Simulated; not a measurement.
# TlAlF4, a composed functional: a self-consistent calculation at fixed positions

Program: an electronic-structure code (development build), plane waves with its own PAW datasets. The cell matches entry 1000222 of the Crystallography Open Database, at 1.048 times its volume per atom.

## Input

Lengths are in Å, energies in eV and positions fractional. Keys for the starting density, mixing and convergence are left out.

```yaml
crystal:
  lattice:
    - [3.707128, 0.0, 0.0]
    - [0.0, 3.707128, 0.0]
    - [0.0, 0.0, 6.515512]
  atoms:
    - { symbol: Tl, position: [0.5, 0.5, 0.5] }
    - { symbol: Al, position: [0.0, 0.0, 0.0] }
    - { symbol: F, position: [0.5, 0.0, 0.0] }
    - { symbol: F, position: [0.0, 0.5, 0.0] }
    - { symbol: F, position: [0.0, 0.0, 0.2737] }
    - { symbol: F, position: [0.0, 0.0, 0.7263] }
kpoints:
  mp_grid: { grid: [5, 5, 3], shift: [0.0, 0.0, 0.0] }
magnetization:
  spin_polarized: false
scf:
  occupations: { method: fermi_dirac }
  lower_state_search: "off"
hamiltonian:
  pseudopotentials: { kind: paw }
  xc: { exchange: r2scan, correlation: pbe }
basis:
  ecutwfc: 500
```

## Result

- Free energy: -15243.9877 eV per cell, -2540.6646 eV per atom (its zero depends on the PAW datasets)
- Energy extrapolated to zero smearing: -15243.9877 eV per cell
- Valence electrons: 44
- k-points at the start of the run: 12
- Spin: not polarised

Electrons near each atom are the smooth valence density's integral over a sphere (radii in Å: Tl 1.40, Al 1.40, F 0.96). The spheres may overlap, only waves up to 11 Å⁻¹ are summed, and the values aren't ionic charges.

| Atom | Electrons |
|---|---|
| Tl 1 | 11.08 |
| Al 2 | 4.27 |
| F 3 | 6.85 |
| F 4 | 6.85 |
| F 5 | 6.79 |
| F 6 | 6.79 |

Long-wave Fourier components of the smooth valence density, as its integral over the cell times exp(-iG·r), in electrons:

| h k l | d, Å | Re | Im |
|---|---|---|---|
| 0 0 1 | 6.516 | 2.35 | 0.00 |
| 0 1 0 | 3.707 | 4.58 | 0.00 |
| 1 0 0 | 3.707 | 4.58 | 0.00 |
| 0 0 2 | 3.258 | 8.44 | 0.00 |
| 0 1 1 | 3.222 | 6.20 | 0.00 |
| 0 1 -1 | 3.222 | 6.20 | 0.00 |
| 1 0 1 | 3.222 | 6.20 | 0.00 |
| 1 0 -1 | 3.222 | 6.20 | 0.00 |
| 1 1 0 | 2.621 | 6.14 | 0.00 |
| 1 -1 0 | 2.621 | 6.14 | 0.00 |
| 0 1 2 | 2.447 | -14.7 | 0.00 |
| 0 1 -2 | 2.447 | -14.7 | 0.00 |
| 1 0 2 | 2.447 | -14.7 | 0.00 |
| 1 0 -2 | 2.447 | -14.7 | 0.00 |

This state isn't known to be the ground state.
